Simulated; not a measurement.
# Lu2P2O8, a composed functional: a self-consistent calculation at fixed positions

Program: an electronic-structure code (development build), plane waves with its own PAW datasets. The cell matches entry 9001661 of the Crystallography Open Database, at 0.965 times its volume per atom.

## Input

Lengths are in Å, energies in eV and positions fractional. Keys for the starting density, mixing and convergence are left out.

```yaml
crystal:
  lattice:
    - [-3.35116424, 3.35116424, 2.93807401]
    - [3.35116424, -3.35116424, 2.93807401]
    - [3.35116424, 3.35116424, -2.93807401]
  atoms:
    - { symbol: Lu, position: [0.875, 0.125, 0.75] }
    - { symbol: Lu, position: [0.125, 0.875, 0.25] }
    - { symbol: P, position: [0.625, 0.375, 0.25] }
    - { symbol: P, position: [0.375, 0.625, 0.75] }
    - { symbol: O, position: [0.2873, 0.2138, 0.0735] }
    - { symbol: O, position: [0.2138, 0.6403, 0.9265] }
    - { symbol: O, position: [0.6403, 0.2138, 0.4265] }
    - { symbol: O, position: [0.2138, 0.2873, 0.5735] }
    - { symbol: O, position: [0.7127, 0.7862, 0.9265] }
    - { symbol: O, position: [0.7862, 0.7127, 0.4265] }
    - { symbol: O, position: [0.3597, 0.7862, 0.5735] }
    - { symbol: O, position: [0.7862, 0.3597, 0.0735] }
kpoints:
  mp_grid: { grid: [4, 4, 4], shift: [0.5, 0.5, 0.5] }
magnetization:
  spin_polarized: false
scf:
  occupations: { method: fermi_dirac, width: 0.0931 }
  lower_state_search: "off"
hamiltonian:
  pseudopotentials: { kind: paw }
  xc: { exchange: rpw86, correlation: pbe }
basis:
  ecutwfc: 420
```

## Result

- Free energy: -35743.2714 eV per cell, -2978.6060 eV per atom (its zero depends on the PAW datasets)
- Energy extrapolated to zero smearing: -35743.2714 eV per cell
- Valence electrons: 108
- k-points at the start of the run: 11
- Spin: not polarised

Electrons near each atom are the smooth valence density's integral over a sphere (radii in Å: Lu 1.40, P 1.39, O 0.95). The spheres may overlap, only waves up to 11 Å⁻¹ are summed, and the values aren't ionic charges.

| Atom | Electrons |
|---|---|
| Lu 1 | 23.09 |
| Lu 2 | 23.09 |
| P 3 | 10.33 |
| P 4 | 10.33 |
| O 5 | 6.00 |
| O 6 | 6.00 |
| O 7 | 6.00 |
| O 8 | 6.00 |
| O 9 | 6.00 |
| O 10 | 6.00 |
| O 11 | 6.00 |
| O 12 | 6.00 |

Long-wave Fourier components of the smooth valence density, as its integral over the cell times exp(-iG·r), in electrons:

| h k l | d, Å | Re | Im |
|---|---|---|---|
| 1 0 0 | 4.418 | 20.4 | 0.00 |
| 0 1 0 | 4.418 | 20.4 | 0.00 |
| 0 1 -1 | 4.418 | -20.4 | 0.00 |
| 1 0 -1 | 4.418 | 20.4 | 0.00 |
| 1 -1 1 | 3.351 | -47.8 | 0.00 |
| 1 -1 -1 | 3.351 | 47.8 | 0.00 |
| 0 1 1 | 2.670 | 11.5 | 0.00 |
| 0 1 -2 | 2.670 | -11.5 | 0.00 |
| 1 0 1 | 2.670 | -11.5 | 0.00 |
| 1 0 -2 | 2.670 | -11.5 | 0.00 |
| 2 -1 0 | 2.670 | -11.5 | 0.00 |
| 1 -2 0 | 2.670 | -11.5 | 0.00 |
| 1 -2 1 | 2.670 | -11.5 | 0.00 |
| 2 -1 -1 | 2.670 | 11.5 | 0.00 |

This state isn't known to be the ground state.
